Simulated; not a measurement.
# O8As2Mo2, r2SCAN: a self-consistent calculation at fixed positions

Program: an electronic-structure code (development build), plane waves with its own PAW datasets. The cell is a known structure type with other elements put in, at an estimated volume. It was generated, and needn't be a real material.

## Input

Lengths are in Å, energies in eV and positions fractional. Keys for the starting density, mixing and convergence are left out.

```yaml
crystal:
  lattice:
    - [2.681969, 4.004352, 0.0]
    - [2.681969, -4.004352, 0.0]
    - [0.0, 0.0, -6.425691]
  atoms:
    - { symbol: O, position: [0.7038, 0.7778, 0.75] }
    - { symbol: O, position: [0.2962, 0.2222, 0.25] }
    - { symbol: O, position: [0.7778, 0.7038, 0.25] }
    - { symbol: O, position: [0.2222, 0.2962, 0.75] }
    - { symbol: As, position: [0.3501, 0.6499, 0.75] }
    - { symbol: As, position: [0.6499, 0.3501, 0.25] }
    - { symbol: Mo, position: [0.0, 0.0, 0.0] }
    - { symbol: Mo, position: [0.0, 0.0, 0.5] }
    - { symbol: O, position: [0.243, 0.757, 0.9491] }
    - { symbol: O, position: [0.757, 0.243, 0.4491] }
    - { symbol: O, position: [0.757, 0.243, 0.0509] }
    - { symbol: O, position: [0.243, 0.757, 0.5509] }
kpoints:
  mp_grid: { grid: [4, 4, 3], shift: [0.5, 0.5, 0.0] }
magnetization:
  spin_polarized: false
scf:
  occupations: { method: gaussian, width: 0.1553 }
  lower_state_search: "off"
hamiltonian:
  pseudopotentials: { kind: paw }
  xc: r2scan
basis:
  ecutwfc: 500
```

## Result

- Free energy: -24203.6650 eV per cell, -2016.9721 eV per atom (its zero depends on the PAW datasets)
- Energy extrapolated to zero smearing: -24203.5727 eV per cell
- Valence electrons: 106
- k-points at the start of the run: 12
- Spin: not polarised

Electrons near each atom are the smooth valence density's integral over a sphere (radii in Å: O 0.95, As 1.40, Mo 1.40). The spheres may overlap, only waves up to 11 Å⁻¹ are summed, and the values aren't ionic charges.

| Atom | Electrons |
|---|---|
| O 1 | 6.03 |
| O 2 | 6.03 |
| O 3 | 6.03 |
| O 4 | 6.03 |
| As 5 | 19.10 |
| As 6 | 19.10 |
| Mo 7 | 12.88 |
| Mo 8 | 12.88 |
| O 9 | 6.08 |
| O 10 | 6.08 |
| O 11 | 6.08 |
| O 12 | 6.08 |

Long-wave Fourier components of the smooth valence density, as its integral over the cell times exp(-iG·r), in electrons:

| h k l | d, Å | Re | Im |
|---|---|---|---|
| 0 1 0 | 4.457 | 6.30 | 0.00 |
| 1 0 0 | 4.457 | 6.30 | 0.00 |
| 1 -1 0 | 4.004 | 9.98 | 0.00 |
| 0 1 1 | 3.662 | -24.1 | 0.00 |
| 0 1 -1 | 3.662 | 24.1 | 0.00 |
| 1 0 1 | 3.662 | 24.1 | 0.00 |
| 1 0 -1 | 3.662 | -24.1 | 0.00 |
| 1 -1 1 | 3.398 | -28.0 | 0.00 |
| 1 -1 -1 | 3.398 | 28.0 | 0.00 |
| 0 0 2 | 3.213 | -7.77 | 0.00 |
| 1 1 0 | 2.682 | 31.8 | 0.00 |
| 0 1 2 | 2.606 | 25.1 | 0.00 |
| 0 1 -2 | 2.606 | 25.1 | 0.00 |
| 1 0 2 | 2.606 | 25.1 | 0.00 |

This state isn't known to be the ground state.
